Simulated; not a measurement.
# La2Al8Co2, a composed functional: a self-consistent calculation at fixed positions

Program: an electronic-structure code (development build), plane waves with its own PAW datasets. The cell is a slab in vacuum. It was generated, and needn't be a real material.

## Input

Lengths are in Å, energies in eV and positions fractional. Keys for the starting density, mixing and convergence are left out.

```yaml
crystal:
  lattice:
    - [7.947197, 0.0, 0.0]
    - [0.115385, -7.386595, 0.0]
    - [0.0, 0.0, 10.800542]
  atoms:
    - { symbol: La, position: [0.296934, 0.267521, 0.147339] }
    - { symbol: La, position: [0.441036, 0.750282, 0.229283] }
    - { symbol: Al, position: [0.97435, 0.001236, 0.027395] }
    - { symbol: Al, position: [0.973658, 0.500705, 0.02762] }
    - { symbol: Al, position: [0.878257, 0.241097, 0.203426] }
    - { symbol: Al, position: [0.834798, 0.747214, 0.19176] }
    - { symbol: Co, position: [0.605358, 0.252171, 0.302538] }
    - { symbol: Co, position: [0.128883, 0.771496, 0.093695] }
    - { symbol: Al, position: [0.638783, 0.073006, 0.106722] }
    - { symbol: Al, position: [0.633689, 0.432066, 0.096837] }
    - { symbol: Al, position: [0.101654, 0.559285, 0.285852] }
    - { symbol: Al, position: [0.075533, 0.943633, 0.294993] }
kpoints:
  mp_grid: { grid: [3, 3, 1], shift: [0.0, 0.5, 0.0] }
magnetization:
  spin_polarized: false
scf:
  occupations: { method: fermi_dirac }
  lower_state_search: "off"
hamiltonian:
  pseudopotentials: { kind: paw }
  xc: { exchange: { pbe: 0.8, rpbe: 0.2 }, correlation: pbe }
basis:
  ecutwfc: 420
```

## Result

- Free energy: -27055.9619 eV per cell, -2254.6635 eV per atom (its zero depends on the PAW datasets)
- Energy extrapolated to zero smearing: -27055.7567 eV per cell
- Valence electrons: 80
- k-points at the start of the run: 5
- Spin: not polarised

Electrons near each atom are the smooth valence density's integral over a sphere (radii in Å: La 1.40, Al 1.40, Co 1.39). The spheres may overlap, only waves up to 11 Å⁻¹ are summed, and the values aren't ionic charges.

| Atom | Electrons |
|---|---|
| La 1 | 8.23 |
| La 2 | 8.22 |
| Al 3 | 2.07 |
| Al 4 | 1.91 |
| Al 5 | 2.16 |
| Al 6 | 2.04 |
| Co 7 | 16.33 |
| Co 8 | 16.71 |
| Al 9 | 2.12 |
| Al 10 | 2.07 |
| Al 11 | 1.96 |
| Al 12 | 1.94 |

Long-wave Fourier components of the smooth valence density, as the integral over the cell of the density times exp(-iG·r), in electrons:

| h k l | d, Å | Re | Im |
|---|---|---|---|
| 0 0 1 | 10.800 | 25.7 | -57.0 |
| 1 0 0 | 7.946 | -4.23 | -8.43 |
| 0 1 0 | 7.387 | 1.03 | -0.37 |
| 1 0 1 | 6.401 | 8.48 | -2.55 |
| 1 0 -1 | 6.401 | 15.9 | -23.5 |
| 0 1 1 | 6.097 | -3.24 | 12.2 |
| 0 1 -1 | 6.097 | 5.47 | 13.0 |
| 1 1 0 | 5.453 | 19.7 | 19.1 |
| 0 0 2 | 5.400 | -17.7 | -19.8 |
| 1 -1 0 | 5.369 | -15.4 | -20.1 |
| 1 1 1 | 4.868 | 17.4 | -9.36 |
| 1 1 -1 | 4.868 | -9.06 | 18.9 |
| 1 -1 1 | 4.807 | -14.9 | 5.27 |
| 1 -1 -1 | 4.807 | 11.5 | -17.9 |

This state isn't known to be the ground state. Spin polarisation was switched off, and a magnetic state may lie much lower.
